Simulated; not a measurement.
# VCl2O2H4, LDA: a self-consistent calculation at fixed positions

Program: an electronic-structure code (development build), plane waves with its own PAW datasets. The cell is a known structure type with other elements put in, at an estimated volume. It was generated, and needn't be a real material.

## Input

Lengths are in Å, energies in eV and positions fractional. Keys for the starting density, mixing and convergence are left out.

```yaml
crystal:
  lattice:
    - [3.680276, 4.258541, 0.0]
    - [3.680276, -4.258541, 0.0]
    - [0.566092, 0.0, -3.590393]
  atoms:
    - { symbol: V, position: [0.0, 0.0, 0.0] }
    - { symbol: Cl, position: [0.2441, 0.2441, 0.4297] }
    - { symbol: Cl, position: [0.7559, 0.7559, 0.5703] }
    - { symbol: O, position: [0.2363, 0.7637, 0.0] }
    - { symbol: O, position: [0.7637, 0.2363, 0.0] }
    - { symbol: H, position: [0.390414, 0.770499, 0.852232] }
    - { symbol: H, position: [0.229501, 0.609586, 0.147768] }
    - { symbol: H, position: [0.609586, 0.229501, 0.147768] }
    - { symbol: H, position: [0.770499, 0.390414, 0.852232] }
kpoints:
  mp_grid: { grid: [3, 3, 5], shift: [0.5, 0.5, 0.5] }
magnetization:
  spin_polarized: true
  magnetic_field: -381.89
scf:
  occupations: { method: gaussian, width: 0.0258 }
hamiltonian:
  pseudopotentials: { kind: paw }
  xc: lda
basis:
  ecutwfc: 420
```

## Result

- Free energy: -6125.7005 eV per cell, -680.6334 eV per atom (its zero depends on the PAW datasets)
- Energy extrapolated to zero smearing: -6125.7005 eV per cell
- Valence electrons: 43
- k-points at the start of the run: 16
- Spin: collinear
- Total spin moment of the cell: about -3.0 μB

Electrons near each atom are the smooth valence density's integral over a sphere (radii in Å: V 1.40, Cl 1.28, O 0.95, H 0.66). The spheres may overlap, only waves up to 11 Å⁻¹ are summed, and the values aren't ionic charges. The spin moments are the program's own, from other spheres that don't overlap.

| Atom | Electrons | Spin moment, μB |
|---|---|---|
| V 1 | 12.22 | -2.09 |
| Cl 2 | 6.21 | 0.01 |
| Cl 3 | 6.21 | 0.01 |
| O 4 | 6.02 | 0.00 |
| O 5 | 6.02 | 0.00 |
| H 6 | 1.04 | 0.00 |
| H 7 | 1.04 | 0.00 |
| H 8 | 1.04 | 0.00 |
| H 9 | 1.04 | 0.00 |

Long-wave Fourier components of the smooth valence density, as its integral over the cell times exp(-iG·r), in electrons:

| h k l | d, Å | Re | Im |
|---|---|---|---|
| 0 1 0 | 5.530 | 11.5 | 0.00 |
| 1 0 0 | 5.530 | 11.5 | 0.00 |
| 1 -1 0 | 4.258 | 7.77 | 0.00 |
| 1 1 0 | 3.635 | 11.8 | 0.00 |
| 0 0 1 | 3.590 | 12.7 | 0.00 |
| 0 1 1 | 3.189 | 5.30 | 0.00 |
| 1 0 1 | 3.189 | 5.30 | 0.00 |
| 0 1 -1 | 2.861 | 11.3 | 0.00 |
| 1 0 -1 | 2.861 | 11.3 | 0.00 |
| 1 1 1 | 2.780 | 23.5 | 0.00 |
| 0 2 0 | 2.765 | -7.38 | 0.00 |
| 2 0 0 | 2.765 | -7.38 | 0.00 |
| 1 -1 1 | 2.745 | -6.81 | 0.00 |
| 1 -1 -1 | 2.745 | -6.81 | 0.00 |

This state isn't known to be the ground state.
